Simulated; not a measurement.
# BrH3Ba2, a composed functional: a self-consistent calculation at fixed positions

Program: an electronic-structure code (development build), plane waves with its own PAW datasets. The cell is strained, with displaced atoms. It was generated, and needn't be a real material.

## Input

Lengths are in Å, energies in eV and positions fractional. Keys for the starting density, mixing and convergence are left out.

```yaml
crystal:
  lattice:
    - [2.185968, 3.937337, -0.027932]
    - [-2.167751, 3.926819, 0.008486]
    - [-0.061758, -0.019039, 7.550524]
  atoms:
    - { symbol: Br, position: [0.989769, 0.006737, 0.509197] }
    - { symbol: H, position: [0.328418, 0.343831, 0.150455] }
    - { symbol: H, position: [0.671059, 0.663802, 0.850771] }
    - { symbol: H, position: [0.990854, 0.005091, 0.99307] }
    - { symbol: Ba, position: [0.343253, 0.330467, 0.807403] }
    - { symbol: Ba, position: [0.664579, 0.670303, 0.201051] }
kpoints:
  mp_grid: { grid: [5, 5, 3], shift: [0.0, 0.5, 0.0] }
magnetization:
  spin_polarized: false
scf:
  occupations: { method: fermi_dirac }
  lower_state_search: "off"
hamiltonian:
  pseudopotentials: { kind: paw }
  xc: { exchange: rpw86, correlation: pbe }
basis:
  ecutwfc: 420
```

## Result

- Free energy: -14883.0890 eV per cell, -2480.5148 eV per atom (its zero depends on the PAW datasets)
- Energy extrapolated to zero smearing: -14883.0890 eV per cell
- Valence electrons: 30
- k-points at the start of the run: 38
- Spin: not polarised

Electrons near each atom are the smooth valence density's integral over a sphere (radii in Å: Br 1.40, H 0.66, Ba 1.40). The spheres may overlap, only waves up to 11 Å⁻¹ are summed, and the values aren't ionic charges.

| Atom | Electrons |
|---|---|
| Br 1 | 6.10 |
| H 2 | 0.67 |
| H 3 | 0.67 |
| H 4 | 0.62 |
| Ba 5 | 7.35 |
| Ba 6 | 7.34 |

Long-wave Fourier components of the smooth valence density, as the integral over the cell of the density times exp(-iG·r), in electrons:

| h k l | d, Å | Re | Im |
|---|---|---|---|
| 0 0 1 | 7.550 | 1.50 | 0.27 |
| 1 1 0 | 3.932 | -0.67 | 0.28 |
| 1 0 0 | 3.816 | -1.09 | 0.45 |
| 0 1 0 | 3.801 | -0.71 | -0.17 |
| 0 0 2 | 3.775 | -3.26 | 0.03 |
| 1 1 -1 | 3.494 | 1.21 | -0.27 |
| 1 1 1 | 3.480 | -10.6 | 0.62 |
| 1 0 -1 | 3.429 | -10.2 | -0.43 |
| 0 1 1 | 3.412 | 1.18 | 0.25 |
| 1 0 1 | 3.383 | 0.78 | -0.20 |
| 0 1 -1 | 3.379 | -10.2 | -0.32 |
| 1 1 -2 | 2.730 | 7.28 | 0.43 |
| 1 1 2 | 2.716 | 3.74 | -0.12 |
| 1 0 -2 | 2.707 | 4.00 | 0.40 |

This state isn't known to be the ground state.
